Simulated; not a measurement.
# Al2Cs2F8, r2SCAN: a self-consistent calculation at fixed positions

Program: an electronic-structure code (development build), plane waves with its own PAW datasets. The cell is disordered. It was generated, and needn't be a real material.

## Input

Lengths are in Å, energies in eV and positions fractional. Keys for the starting density, mixing and convergence are left out.

```yaml
crystal:
  lattice:
    - [6.566361, 0.147169, 1.913099]
    - [0.911568, 5.241644, -0.35229]
    - [0.408531, -0.99029, 5.922625]
  atoms:
    - { symbol: Al, position: [0.220906, 0.804969, 0.898644] }
    - { symbol: Al, position: [0.785461, 0.94011, 0.183729] }
    - { symbol: Cs, position: [0.627438, 0.294803, 0.880434] }
    - { symbol: Cs, position: [0.003701, 0.425173, 0.278087] }
    - { symbol: F, position: [0.334523, 0.356672, 0.468425] }
    - { symbol: F, position: [0.516238, 0.818068, 0.365203] }
    - { symbol: F, position: [0.285249, 0.755072, 0.525226] }
    - { symbol: F, position: [0.357871, 0.063831, 0.281997] }
    - { symbol: F, position: [0.811327, 0.745104, 0.827072] }
    - { symbol: F, position: [0.264359, 0.794634, 0.264868] }
    - { symbol: F, position: [0.55978, 0.848044, 0.047163] }
    - { symbol: F, position: [0.592689, 0.305131, 0.422893] }
kpoints:
  mp_grid: { grid: [3, 4, 4], shift: [0.5, 0.5, 0.5] }
magnetization:
  spin_polarized: false
scf:
  occupations: { method: cold, width: 0.1528 }
  lower_state_search: "off"
hamiltonian:
  pseudopotentials: { kind: paw }
  xc: r2scan
basis:
  ecutwfc: 500
```

## Result

- Free energy: -18911.7658 eV per cell, -1575.9805 eV per atom (its zero depends on the PAW datasets)
- Energy extrapolated to zero smearing: -18911.7732 eV per cell
- Valence electrons: 80
- k-points at the start of the run: 24
- Spin: not polarised

Electrons near each atom are the smooth valence density's integral over a sphere (radii in Å: Al 1.40, Cs 1.40, F 0.96). The spheres may overlap, only waves up to 11 Å⁻¹ are summed, and the values aren't ionic charges.

| Atom | Electrons |
|---|---|
| Al 1 | 1.67 |
| Al 2 | 2.11 |
| Cs 3 | 6.72 |
| Cs 4 | 6.73 |
| F 5 | 6.68 |
| F 6 | 6.78 |
| F 7 | 6.71 |
| F 8 | 6.72 |
| F 9 | 6.74 |
| F 10 | 6.75 |
| F 11 | 6.81 |
| F 12 | 6.74 |

Long-wave Fourier components of the smooth valence density, as its integral over the cell times exp(-iG·r), in electrons:

| h k l | d, Å | Re | Im |
|---|---|---|---|
| 1 0 0 | 6.220 | -22.6 | -6.34 |
| 0 0 1 | 5.420 | -10.4 | -19.6 |
| 1 0 1 | 5.204 | -8.38 | 24.8 |
| 0 1 0 | 5.028 | 2.94 | 10.5 |
| 1 1 0 | 4.528 | -4.07 | -2.46 |
| 0 1 -1 | 4.379 | 6.57 | 11.6 |
| 1 -1 1 | 3.735 | 7.57 | 15.9 |
| 1 1 1 | 3.507 | -19.2 | 0.51 |
| 1 -1 0 | 3.491 | -11.9 | -3.14 |
| 1 0 -1 | 3.474 | 20.1 | 6.21 |
| 1 1 -1 | 3.444 | 1.89 | -6.52 |
| 2 0 1 | 3.305 | 5.30 | -14.4 |
| 0 1 1 | 3.244 | 5.33 | -0.22 |
| 2 0 0 | 3.110 | -4.22 | 3.62 |

This state isn't known to be the ground state.
